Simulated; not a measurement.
# PrNi2B2, r2SCAN: a self-consistent calculation at fixed positions

Program: an electronic-structure code (development build), plane waves with its own PAW datasets. The cell is a known structure type with other elements put in, then strained and with its atoms displaced. It was generated, and needn't be a real material.

## Input

Lengths are in Å, energies in eV and positions fractional. Keys for the starting density, mixing and convergence are left out.

```yaml
crystal:
  lattice:
    - [0.01893, 3.870345, -0.096472]
    - [3.726675, 0.01893, 0.012528]
    - [1.857899, 2.0594, -4.636043]
  atoms:
    - { symbol: Pr, position: [0.003481, 1.9e-05, 0.034811] }
    - { symbol: Ni, position: [0.734925, 0.263828, 0.489265] }
    - { symbol: Ni, position: [0.287478, 0.767332, 0.465857] }
    - { symbol: B, position: [0.375016, 0.389509, 0.249324] }
    - { symbol: B, position: [0.553476, 0.65618, 0.763852] }
kpoints:
  mp_grid: { grid: [5, 5, 4], shift: [0.0, 0.0, 0.0] }
magnetization:
  spin_polarized: false
scf:
  occupations: { method: cold, width: 0.0349 }
  lower_state_search: standard
hamiltonian:
  pseudopotentials: { kind: paw }
  xc: r2scan
basis:
  ecutwfc: 500
```

## Result

- Free energy: -18951.9730 eV per cell, -3790.3946 eV per atom (its zero depends on the PAW datasets)
- Energy extrapolated to zero smearing: -18951.9732 eV per cell
- Valence electrons: 55
- k-points at the start of the run: 51
- Spin: not polarised

Electrons near each atom are the smooth valence density's integral over a sphere (radii in Å: Pr 1.40, Ni 1.38, B 1.15). The spheres may overlap, only waves up to 11 Å⁻¹ are summed, and the values aren't ionic charges.

| Atom | Electrons |
|---|---|
| Pr 1 | 10.50 |
| Ni 2 | 17.93 |
| Ni 3 | 18.00 |
| B 4 | 2.72 |
| B 5 | 2.57 |

Long-wave Fourier components of the smooth valence density, as its integral over the cell times exp(-iG·r), in electrons:

| h k l | d, Å | Re | Im |
|---|---|---|---|
| 0 0 1 | 4.590 | -22.5 | -6.38 |
| 1 0 1 | 3.629 | 7.59 | -1.92 |
| 1 0 0 | 3.501 | -0.83 | -0.50 |
| 0 1 0 | 3.461 | 4.83 | 0.29 |
| 0 1 1 | 3.444 | 5.81 | -0.88 |
| 1 1 1 | 2.697 | -19.0 | -0.32 |
| 1 -1 0 | 2.670 | -18.9 | -0.01 |
| 1 0 2 | 2.460 | 4.54 | -1.64 |
| 0 1 -1 | 2.373 | 2.73 | 1.14 |
| 0 1 2 | 2.357 | 0.98 | -2.34 |
| 1 1 2 | 2.356 | 26.5 | 1.11 |
| 1 -1 1 | 2.348 | 26.3 | 2.95 |
| 1 0 -1 | 2.343 | 9.65 | -0.31 |
| 1 1 0 | 2.296 | 26.2 | -3.86 |

This state isn't known to be the ground state.
